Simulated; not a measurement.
# Sb2Se3, a composed functional: a self-consistent calculation at fixed positions

Program: an electronic-structure code (development build), plane waves with its own PAW datasets. The cell is a known structure type with other elements put in, then strained and with its atoms displaced. It was generated, and needn't be a real material.

## Input

Lengths are in Å, energies in eV and positions fractional. Keys for the starting density, mixing and convergence are left out.

```yaml
crystal:
  lattice:
    - [2.085383, 3.531272, 0.016594]
    - [-2.010579, 3.488084, -0.011109]
    - [0.041027, -2.332246, 9.782171]
  atoms:
    - { symbol: Sb, position: [0.387576, 0.413646, 0.196962] }
    - { symbol: Sb, position: [0.597135, 0.649754, 0.818229] }
    - { symbol: Se, position: [0.817691, 0.7704, 0.349242] }
    - { symbol: Se, position: [0.213404, 0.231467, 0.639687] }
    - { symbol: Se, position: [0.99287, 0.988179, 0.990905] }
kpoints:
  mp_grid: { grid: [4, 4, 1], shift: [0, 0, 0] }
magnetization:
  spin_polarized: false
scf:
  occupations: { method: fermi_dirac }
hamiltonian:
  pseudopotentials: { kind: paw }
  xc:
    exchange: pbe
    correlation: pbe
    exx: { coeff: 0.413, omega: 0.29 }
basis:
  ecutwfc: 420
```

## Result

The hybrid ran on the mesh above. Its free energy and density were then corrected to a 5×5×2 mesh, by adding the change that a PBE run showed between the two meshes.

- Free energy: -29398.0635 eV per cell, -5879.6127 eV per atom (its zero depends on the PAW datasets)
- Valence electrons: 78
- k-points at the start of the run: 10
- Spin: not polarised

Electrons near each atom are the smooth valence density's integral over a sphere (radii in Å: Sb 1.40, Se 1.40). The spheres may overlap, only waves up to 11 Å⁻¹ are summed, and the values aren't ionic charges.

| Atom | Electrons |
|---|---|
| Sb 1 | 12.81 |
| Sb 2 | 12.78 |
| Se 3 | 14.91 |
| Se 4 | 14.82 |
| Se 5 | 15.00 |

Long-wave Fourier components of the smooth valence density, as its integral over the cell times exp(-iG·r), in electrons:

| h k l | d, Å | Re | Im |
|---|---|---|---|
| 0 0 1 | 9.783 | 6.95 | -0.21 |
| 0 0 2 | 4.892 | -10.2 | 2.59 |
| 1 0 0 | 3.549 | 3.97 | -0.93 |
| 1 1 -1 | 3.484 | 0.11 | 1.77 |
| 0 1 0 | 3.476 | 0.56 | 3.66 |
| 1 0 -1 | 3.459 | -5.08 | 3.30 |
| 0 1 -1 | 3.417 | -1.74 | 0.01 |
| 1 1 0 | 3.414 | -6.10 | 3.10 |
| 0 0 3 | 3.261 | 15.4 | 6.59 |
| 1 0 1 | 3.226 | 7.89 | 0.35 |
| 1 1 -2 | 3.164 | 10.9 | -1.63 |
| 0 1 1 | 3.149 | 11.1 | 5.94 |
| 1 0 -2 | 3.034 | 46.4 | -1.34 |
| 0 1 -2 | 3.024 | 48.7 | -3.75 |

This state isn't known to be the ground state.
